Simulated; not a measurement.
# UCO5, r2SCAN: a self-consistent calculation at fixed positions

Program: an electronic-structure code (development build), plane waves with its own PAW datasets. The cell matches entry 9004535 of the Crystallography Open Database, at 1.000 times its volume per atom.

## Input

Lengths are in Å, energies in eV and positions fractional. Keys for the starting density, mixing and convergence are left out.

```yaml
crystal:
  lattice:
    - [-2.42, 4.6365, 2.149]
    - [2.42, -4.6365, 2.149]
    - [2.42, 4.6365, -2.149]
  atoms:
    - { symbol: U, position: [0.0, 0.0, 0.0] }
    - { symbol: C, position: [0.3864, 0.8864, 0.5] }
    - { symbol: O, position: [0.8071, 0.9951, 0.812] }
    - { symbol: O, position: [0.1831, 0.9951, 0.188] }
    - { symbol: O, position: [0.5066, 0.7704, 0.2638] }
    - { symbol: O, position: [0.5066, 0.2428, 0.7362] }
    - { symbol: O, position: [0.0795, 0.5795, 0.5] }
kpoints:
  mp_grid: { grid: [5, 6, 4], shift: [0.5, 0.0, 0.5] }
magnetization:
  spin_polarized: false
scf:
  occupations: { method: fermi_dirac }
  lower_state_search: standard
hamiltonian:
  pseudopotentials: { kind: paw }
  xc: r2scan
basis:
  ecutwfc: 500
```

## Result

- Free energy: -17198.0410 eV per cell, -2456.8630 eV per atom (its zero depends on the PAW datasets)
- Energy extrapolated to zero smearing: -17198.0410 eV per cell
- Valence electrons: 48
- k-points at the start of the run: 60
- Spin: not polarised

Electrons near each atom are the smooth valence density's integral over a sphere (radii in Å: U 1.40, C 1.06, O 0.95). The spheres may overlap, only waves up to 11 Å⁻¹ are summed, and the values aren't ionic charges.

| Atom | Electrons |
|---|---|
| U 1 | 12.20 |
| C 2 | 6.09 |
| O 3 | 5.90 |
| O 4 | 5.90 |
| O 5 | 6.04 |
| O 6 | 6.04 |
| O 7 | 5.97 |

Long-wave Fourier components of the smooth valence density, as the integral over the cell of the density times exp(-iG·r), in electrons:

| h k l | d, Å | Re | Im |
|---|---|---|---|
| 1 -1 1 | 4.636 | 20.1 | 0.00 |
| 0 0 1 | 4.291 | 3.48 | 0.00 |
| 1 -1 0 | 4.291 | 3.48 | 0.00 |
| 0 1 -1 | 3.900 | 3.94 | -3.55 |
| 1 0 0 | 3.900 | 3.94 | -3.55 |
| 0 1 0 | 3.214 | 13.6 | 3.82 |
| 1 0 -1 | 3.214 | 13.6 | 3.82 |
| 0 1 -2 | 2.641 | -3.10 | 2.84 |
| 1 0 1 | 2.641 | -3.10 | 2.84 |
| 1 -2 1 | 2.641 | -3.10 | -2.84 |
| 2 -1 0 | 2.641 | -3.10 | 2.84 |
| 1 -1 2 | 2.605 | -9.80 | 0.00 |
| 2 -2 1 | 2.605 | -9.80 | 0.00 |
| 1 -2 2 | 2.509 | -9.06 | 2.87 |

This state isn't known to be the ground state.
